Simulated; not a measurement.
# C2SiBH7, PBE: a self-consistent calculation at fixed positions

Program: an electronic-structure code (development build), plane waves with its own PAW datasets. The system is an isolated atom, molecule or cluster in a periodic box.

## Input

Lengths are in Å, energies in eV and positions fractional. Keys for the starting density, mixing and convergence are left out.

```yaml
crystal:
  lattice:
    - [13.92978, 0.0, 0.0]
    - [0.0, 14.218284, 0.0]
    - [0.0, 0.0, 14.037773]
  atoms:
    - { symbol: C, position: [0.412522059, 0.576862912, 0.462975802] }
    - { symbol: Si, position: [0.51574295, 0.497978036, 0.437786094] }
    - { symbol: C, position: [0.597560515, 0.498323429, 0.543829331] }
    - { symbol: B, position: [0.610297518, 0.415949099, 0.600941479] }
    - { symbol: H, position: [0.386294173, 0.564742859, 0.531078475] }
    - { symbol: H, position: [0.358270523, 0.570051584, 0.410064494] }
    - { symbol: H, position: [0.440065395, 0.648999148, 0.459304643] }
    - { symbol: H, position: [0.562285362, 0.527559817, 0.355514342] }
    - { symbol: H, position: [0.479952189, 0.404415979, 0.423022412] }
    - { symbol: H, position: [0.641729477, 0.555130381, 0.55980898] }
    - { symbol: H, position: [0.615283695, 0.351000852, 0.644485658] }
kpoints:
  mp_grid: { grid: [1, 1, 1], shift: [0.0, 0.0, 0.0] }
magnetization:
  spin_polarized: false
scf:
  occupations: { method: fermi_dirac }
  lower_state_search: "off"
hamiltonian:
  pseudopotentials: { kind: paw }
  xc: pbe
basis:
  ecutwfc: 420
```

## Result

- Free energy: -1403.3408 eV per cell, -127.5764 eV per atom (its zero depends on the PAW datasets)
- Energy extrapolated to zero smearing: -1403.3408 eV per cell
- Valence electrons: 22
- k-points at the start of the run: 1
- Spin: not polarised

Electrons near each atom are the smooth valence density's integral over a sphere (radii in Å: C 1.06, Si 1.40, B 1.15, H 0.66). The spheres may overlap, only waves up to 11 Å⁻¹ are summed, and the values aren't ionic charges.

| Atom | Electrons |
|---|---|
| C 1 | 4.62 |
| Si 2 | 4.42 |
| C 3 | 4.35 |
| B 4 | 3.22 |
| H 5 | 0.93 |
| H 6 | 0.90 |
| H 7 | 0.86 |
| H 8 | 0.79 |
| H 9 | 0.76 |
| H 10 | 0.90 |
| H 11 | 0.84 |

Long-wave Fourier components of the smooth valence density, as its integral over the cell times exp(-iG·r), in electrons:

| h k l | d, Å | Re | Im |
|---|---|---|---|
| 0 1 0 | 14.218 | -19.3 | 1.03 |
| 0 0 1 | 14.038 | -19.1 | -0.30 |
| 1 0 0 | 13.930 | -18.0 | 2.31 |
| 0 1 1 | 9.989 | 18.7 | -0.93 |
| 0 1 -1 | 9.989 | 15.0 | -1.90 |
| 1 1 0 | 9.950 | 18.7 | -3.08 |
| 1 -1 0 | 9.950 | 13.0 | -1.34 |
| 1 0 1 | 9.888 | 12.8 | -0.77 |
| 1 0 -1 | 9.888 | 18.4 | -2.31 |
| 1 1 1 | 8.118 | -15.3 | 2.39 |
| 1 1 -1 | 8.118 | -17.1 | 3.11 |
| 1 -1 1 | 8.118 | -7.76 | -0.90 |
| 1 -1 -1 | 8.118 | -15.1 | 1.75 |
| 0 2 0 | 7.109 | 12.9 | -2.02 |

This state isn't known to be the ground state.
